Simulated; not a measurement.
# GaMn4CO2H2, a composed functional: a self-consistent calculation at fixed positions

Program: an electronic-structure code (development build), plane waves with its own PAW datasets. The cell is a stack of two films. It was generated, and needn't be a real material.

## Input

Lengths are in Å, energies in eV and positions fractional. Keys for the starting density, mixing and convergence are left out.

```yaml
crystal:
  lattice:
    - [3.517342, 0.005816, -0.01644]
    - [0.006821, 4.148688, 0.020047]
    - [-0.032596, 0.033893, 6.944404]
  atoms:
    - { symbol: Ga, position: [0.176094, 0.121924, 0.142843] }
    - { symbol: Mn, position: [0.183348, 0.636688, 0.409298] }
    - { symbol: Mn, position: [0.68386, 0.622051, 0.144531] }
    - { symbol: Mn, position: [0.669139, 0.112503, 0.410229] }
    - { symbol: C, position: [0.692839, 0.611957, 0.411778] }
    - { symbol: Mn, position: [0.681883, 0.324016, 0.934896] }
    - { symbol: O, position: [0.693264, 0.090268, 0.670413] }
    - { symbol: O, position: [0.170635, 0.537363, 0.811151] }
    - { symbol: H, position: [0.700516, 0.878179, 0.672216] }
    - { symbol: H, position: [0.175384, 0.792459, 0.801488] }
kpoints:
  mp_grid: { grid: [5, 4, 3], shift: [0.5, 0.0, 0.5] }
magnetization:
  spin_polarized: false
scf:
  occupations: { method: fermi_dirac }
  lower_state_search: "off"
hamiltonian:
  pseudopotentials: { kind: paw }
  xc: { exchange: { b88: 0.7, rpbe: 0.3 }, correlation: pbe }
basis:
  ecutwfc: 420
```

## Result

- Free energy: -20827.0490 eV per cell, -2082.7049 eV per atom (its zero depends on the PAW datasets)
- Energy extrapolated to zero smearing: -20826.8449 eV per cell
- Valence electrons: 91
- k-points at the start of the run: 31
- Spin: not polarised

Electrons near each atom are the smooth valence density's integral over a sphere (radii in Å: Ga 1.40, Mn 1.40, C 1.06, O 0.95, H 0.66). The spheres may overlap, only waves up to 11 Å⁻¹ are summed, and the values aren't ionic charges.

| Atom | Electrons |
|---|---|
| Ga 1 | 12.39 |
| Mn 2 | 15.55 |
| Mn 3 | 15.53 |
| Mn 4 | 15.26 |
| C 5 | 4.37 |
| Mn 6 | 15.23 |
| O 7 | 5.97 |
| O 8 | 5.69 |
| H 9 | 1.34 |
| H 10 | 0.85 |

Long-wave Fourier components of the smooth valence density, as its integral over the cell times exp(-iG·r), in electrons:

| h k l | d, Å | Re | Im |
|---|---|---|---|
| 0 0 1 | 6.944 | 1.49 | -19.8 |
| 0 1 0 | 4.149 | -7.67 | -6.89 |
| 0 1 1 | 3.577 | -1.58 | -10.5 |
| 0 1 -1 | 3.546 | -15.4 | -8.80 |
| 1 0 0 | 3.517 | -5.99 | 14.3 |
| 0 0 2 | 3.472 | 6.64 | 9.70 |
| 1 0 -1 | 3.150 | 0.80 | 4.16 |
| 1 0 1 | 3.126 | -2.63 | 4.16 |
| 1 1 0 | 2.687 | 8.94 | 6.91 |
| 1 -1 0 | 2.678 | -11.7 | -3.29 |
| 0 1 2 | 2.675 | -0.04 | -14.2 |
| 0 1 -2 | 2.650 | -4.20 | 3.33 |
| 1 -1 -1 | 2.510 | 22.5 | -3.13 |
| 1 1 -1 | 2.507 | 11.9 | -29.0 |

This state isn't known to be the ground state.
